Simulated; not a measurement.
# Os2Sb2, a composed functional: a self-consistent calculation at fixed positions

Program: an electronic-structure code (development build), plane waves with its own PAW datasets. The cell is a known structure type with other elements put in, then strained and with its atoms displaced. It was generated, and needn't be a real material.

## Input

Lengths are in Å, energies in eV and positions fractional. Keys for the starting density, mixing and convergence are left out.

```yaml
crystal:
  lattice:
    - [2.101086, 3.638666, -3.8e-05]
    - [-2.102383, 3.639414, -0.000178]
    - [0.000184, -0.000165, 5.562037]
  atoms:
    - { symbol: Os, position: [0.027726, 0.973863, 0.937023] }
    - { symbol: Os, position: [0.963801, 0.045788, 0.473482] }
    - { symbol: Sb, position: [0.357896, 0.333848, 0.270859] }
    - { symbol: Sb, position: [0.627733, 0.709535, 0.704081] }
kpoints:
  mp_grid: { grid: [3, 3, 2], shift: [0, 0, 0] }
magnetization:
  spin_polarized: false
scf:
  occupations: { method: fermi_dirac }
hamiltonian:
  pseudopotentials: { kind: paw }
  xc: { preset: r2scan0, exx: 0.364 }
basis:
  ecutwfc: 500
```

## Result

The hybrid ran on the mesh above. Its free energy and density were then corrected to a 5×5×3 mesh, by adding the change that an r2SCAN run showed between the two meshes.

- Free energy: -35779.2666 eV per cell, -8944.8167 eV per atom (its zero depends on the PAW datasets)
- Valence electrons: 62
- k-points at the start of the run: 10
- Spin: not polarised

Electrons near each atom are the smooth valence density's integral over a sphere (radii in Å: Os 1.40, Sb 1.40). The spheres may overlap, only waves up to 11 Å⁻¹ are summed, and the values aren't ionic charges.

| Atom | Electrons |
|---|---|
| Os 1 | 14.78 |
| Os 2 | 15.09 |
| Sb 3 | 13.18 |
| Sb 4 | 13.24 |

Long-wave Fourier components of the smooth valence density, as its integral over the cell times exp(-iG·r), in electrons:

| h k l | d, Å | Re | Im |
|---|---|---|---|
| 0 0 1 | 5.562 | -6.03 | 2.54 |
| 0 1 0 | 3.641 | 13.3 | -0.22 |
| 1 0 0 | 3.639 | 7.65 | -0.06 |
| 1 1 0 | 3.639 | 12.6 | 0.05 |
| 0 1 -1 | 3.046 | 17.8 | -1.75 |
| 0 1 1 | 3.046 | -16.1 | 7.01 |
| 1 0 1 | 3.046 | -10.0 | -2.87 |
| 1 0 -1 | 3.045 | 14.0 | -6.16 |
| 1 1 -1 | 3.045 | -14.3 | 0.74 |
| 1 1 1 | 3.045 | 16.6 | 2.30 |
| 0 0 2 | 2.781 | -1.16 | 6.45 |
| 0 1 -2 | 2.210 | 9.42 | -7.07 |
| 0 1 2 | 2.210 | 19.0 | 5.51 |
| 1 0 2 | 2.210 | 21.9 | 9.15 |

This state isn't known to be the ground state.
